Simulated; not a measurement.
# CsCdCl3, PBE: a self-consistent calculation at fixed positions

Program: an electronic-structure code (development build), plane waves with its own PAW datasets. The cell is a known structure type with other elements put in, then strained and with its atoms displaced. It was generated, and needn't be a real material.

## Input

Lengths are in Å, energies in eV and positions fractional. Keys for the starting density, mixing and convergence are left out.

```yaml
crystal:
  lattice:
    - [5.326888, -0.063352, 0.095733]
    - [-0.063352, 5.091888, 0.015743]
    - [0.095733, 0.015743, 5.287041]
  atoms:
    - { symbol: Cs, position: [0.989583, 0.999985, 0.026289] }
    - { symbol: Cd, position: [0.490979, 0.484649, 0.473176] }
    - { symbol: Cl, position: [0.028514, 0.456767, 0.468117] }
    - { symbol: Cl, position: [0.490411, 0.992097, 0.489063] }
    - { symbol: Cl, position: [0.538946, 0.576222, 0.975131] }
kpoints:
  mp_grid: { grid: [4, 4, 4], shift: [0.5, 0.5, 0.0] }
magnetization:
  spin_polarized: false
scf:
  occupations: { method: fermi_dirac }
  lower_state_search: "off"
hamiltonian:
  pseudopotentials: { kind: paw }
  xc: pbe
basis:
  ecutwfc: 420
```

## Result

- Free energy: -17170.8305 eV per cell, -3434.1661 eV per atom (its zero depends on the PAW datasets)
- Energy extrapolated to zero smearing: -17170.8305 eV per cell
- Valence electrons: 50
- k-points at the start of the run: 32
- Spin: not polarised

Electrons near each atom are the smooth valence density's integral over a sphere (radii in Å: Cs 1.40, Cd 1.40, Cl 1.28). The spheres may overlap, only waves up to 11 Å⁻¹ are summed, and the values aren't ionic charges.

| Atom | Electrons |
|---|---|
| Cs 1 | 6.70 |
| Cd 2 | 18.61 |
| Cl 3 | 6.25 |
| Cl 4 | 6.25 |
| Cl 5 | 6.22 |

Long-wave Fourier components of the smooth valence density, as its integral over the cell times exp(-iG·r), in electrons:

| h k l | d, Å | Re | Im |
|---|---|---|---|
| 1 0 0 | 5.323 | -16.7 | -0.57 |
| 0 0 1 | 5.284 | -16.5 | -4.51 |
| 0 1 0 | 5.091 | -15.8 | -0.28 |
| 1 0 1 | 3.820 | 14.6 | 3.91 |
| 1 -1 0 | 3.725 | 15.1 | 2.68 |
| 1 0 -1 | 3.684 | 15.2 | 2.69 |
| 0 1 1 | 3.679 | 13.9 | 6.19 |
| 0 1 -1 | 3.654 | 15.4 | 2.67 |
| 1 1 0 | 3.635 | 13.4 | -1.26 |
| 1 -1 1 | 3.074 | 0.20 | -1.30 |
| 1 1 1 | 3.037 | 0.24 | -4.87 |
| 1 -1 -1 | 3.016 | -0.31 | 1.37 |
| 1 1 -1 | 2.954 | -1.38 | -2.06 |
| 2 0 0 | 2.662 | 22.6 | -0.36 |

This state isn't known to be the ground state.
